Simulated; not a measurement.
# P3CW2, r2SCAN: a self-consistent calculation at fixed positions

Program: an electronic-structure code (development build), plane waves with its own PAW datasets. The cell is a crystal's, with a point defect. It was generated, and needn't be a real material.

## Input

Lengths are in Å, energies in eV and positions fractional. Keys for the starting density, mixing and convergence are left out.

```yaml
crystal:
  lattice:
    - [3.155761, -0.032629, -0.008368]
    - [1.635408, -5.353024, 0.136873]
    - [0.013149, 0.125719, -5.048866]
  atoms:
    - { symbol: P, position: [0.526416, 0.107815, 0.86083] }
    - { symbol: C, position: [0.618332, 0.876119, 0.34379] }
    - { symbol: P, position: [0.325786, 0.42619, 0.201694] }
    - { symbol: P, position: [0.68213, 0.54639, 0.705204] }
    - { symbol: W, position: [0.065424, 0.808533, 0.017849] }
    - { symbol: W, position: [0.892473, 0.187663, 0.474916] }
kpoints:
  mp_grid: { grid: [6, 4, 4], shift: [0.5, 0.5, 0.5] }
magnetization:
  spin_polarized: false
scf:
  occupations: { method: cold, width: 0.2393 }
  lower_state_search: "off"
hamiltonian:
  pseudopotentials: { kind: paw }
  xc: r2scan
basis:
  ecutwfc: 500
```

## Result

- Free energy: -23320.8339 eV per cell, -3886.8056 eV per atom (its zero depends on the PAW datasets)
- Energy extrapolated to zero smearing: -23320.8370 eV per cell
- Valence electrons: 47
- k-points at the start of the run: 48
- Spin: not polarised

Electrons near each atom are the smooth valence density's integral over a sphere (radii in Å: P 1.39, C 1.06, W 1.40). The spheres may overlap, only waves up to 11 Å⁻¹ are summed, and the values aren't ionic charges.

| Atom | Electrons |
|---|---|
| P 1 | 5.19 |
| C 2 | 3.60 |
| P 3 | 4.97 |
| P 4 | 4.85 |
| W 5 | 12.93 |
| W 6 | 12.83 |

Long-wave Fourier components of the smooth valence density, as its integral over the cell times exp(-iG·r), in electrons:

| h k l | d, Å | Re | Im |
|---|---|---|---|
| 0 1 0 | 5.331 | 6.79 | -0.37 |
| 0 0 1 | 5.044 | 0.53 | -3.01 |
| 0 1 -1 | 3.761 | -0.66 | 15.3 |
| 0 1 1 | 3.573 | 0.71 | 12.3 |
| 1 1 0 | 3.043 | 8.56 | 3.14 |
| 1 0 0 | 3.008 | 7.60 | 3.68 |
| 0 2 0 | 2.665 | -7.07 | 0.90 |
| 1 1 -1 | 2.616 | -2.16 | 8.95 |
| 1 0 1 | 2.607 | 0.09 | -8.60 |
| 1 1 1 | 2.596 | 0.99 | 8.48 |
| 1 0 -1 | 2.561 | 1.66 | -6.35 |
| 0 0 2 | 2.522 | 8.52 | 2.02 |
| 0 2 -1 | 2.408 | -3.13 | 4.66 |
| 1 2 0 | 2.385 | -3.63 | -0.59 |

This state isn't known to be the ground state.
